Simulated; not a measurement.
# GaO6EuBa2, a composed functional: a self-consistent calculation at fixed positions

Program: an electronic-structure code (development build), plane waves with its own PAW datasets. The cell is a known structure type with other elements put in, then strained and with its atoms displaced. It was generated, and needn't be a real material.

## Input

Lengths are in Å, energies in eV and positions fractional. Keys for the starting density, mixing and convergence are left out.

```yaml
crystal:
  lattice:
    - [0.048223, 4.294963, 4.340791]
    - [4.266471, 0.143485, 4.24553]
    - [4.305051, 4.238281, 0.104905]
  atoms:
    - { symbol: Ga, position: [0.942728, 0.020063, 0.025675] }
    - { symbol: O, position: [0.776455, 0.211433, 0.224251] }
    - { symbol: O, position: [0.260295, 0.785666, 0.224104] }
    - { symbol: O, position: [0.247411, 0.720692, 0.761811] }
    - { symbol: O, position: [0.76156, 0.201442, 0.803092] }
    - { symbol: O, position: [0.280446, 0.184931, 0.745859] }
    - { symbol: O, position: [0.758676, 0.758631, 0.270921] }
    - { symbol: Eu, position: [0.547253, 0.474928, 0.475058] }
    - { symbol: Ba, position: [0.224368, 0.283033, 0.253453] }
    - { symbol: Ba, position: [0.739934, 0.741466, 0.761821] }
kpoints:
  mp_grid: { grid: [4, 4, 4], shift: [0.0, 0.0, 0.5] }
magnetization:
  spin_polarized: false
scf:
  occupations: { method: gaussian, width: 0.0155 }
  lower_state_search: standard
hamiltonian:
  pseudopotentials: { kind: paw }
  xc: { exchange: r2scan, correlation: pbe }
basis:
  ecutwfc: 500
```

## Result

- Free energy: -27909.2032 eV per cell, -2790.9203 eV per atom (its zero depends on the PAW datasets)
- Energy extrapolated to zero smearing: -27909.2028 eV per cell
- Valence electrons: 86
- k-points at the start of the run: 32
- Spin: not polarised

Electrons near each atom are the smooth valence density's integral over a sphere (radii in Å: Ga 1.40, O 0.95, Eu 1.40, Ba 1.40). The spheres may overlap, only waves up to 11 Å⁻¹ are summed, and the values aren't ionic charges.

| Atom | Electrons |
|---|---|
| Ga 1 | 13.79 |
| O 2 | 5.86 |
| O 3 | 5.57 |
| O 4 | 5.56 |
| O 5 | 5.80 |
| O 6 | 5.56 |
| O 7 | 5.74 |
| Eu 8 | 14.90 |
| Ba 9 | 7.34 |
| Ba 10 | 7.35 |

Long-wave Fourier components of the smooth valence density, as its integral over the cell times exp(-iG·r), in electrons:

| h k l | d, Å | Re | Im |
|---|---|---|---|
| 1 1 1 | 5.001 | 1.55 | 0.74 |
| 1 0 0 | 4.926 | -1.46 | 7.79 |
| 0 0 1 | 4.837 | 1.30 | -3.88 |
| 0 1 0 | 4.779 | 2.02 | -2.65 |
| 0 1 1 | 4.261 | 21.1 | 0.26 |
| 1 1 0 | 4.237 | 21.5 | 0.94 |
| 1 0 1 | 4.191 | 22.1 | -0.93 |
| 2 1 1 | 3.053 | 15.6 | 5.63 |
| 1 1 2 | 3.019 | 16.3 | -0.28 |
| 1 2 1 | 3.007 | 17.3 | -5.02 |
| 1 0 -1 | 3.002 | 14.1 | 3.27 |
| 1 -1 0 | 2.958 | 13.7 | 2.28 |
| 0 1 -1 | 2.911 | 16.8 | -1.41 |
| 2 2 1 | 2.594 | -6.30 | 3.53 |

This state isn't known to be the ground state.
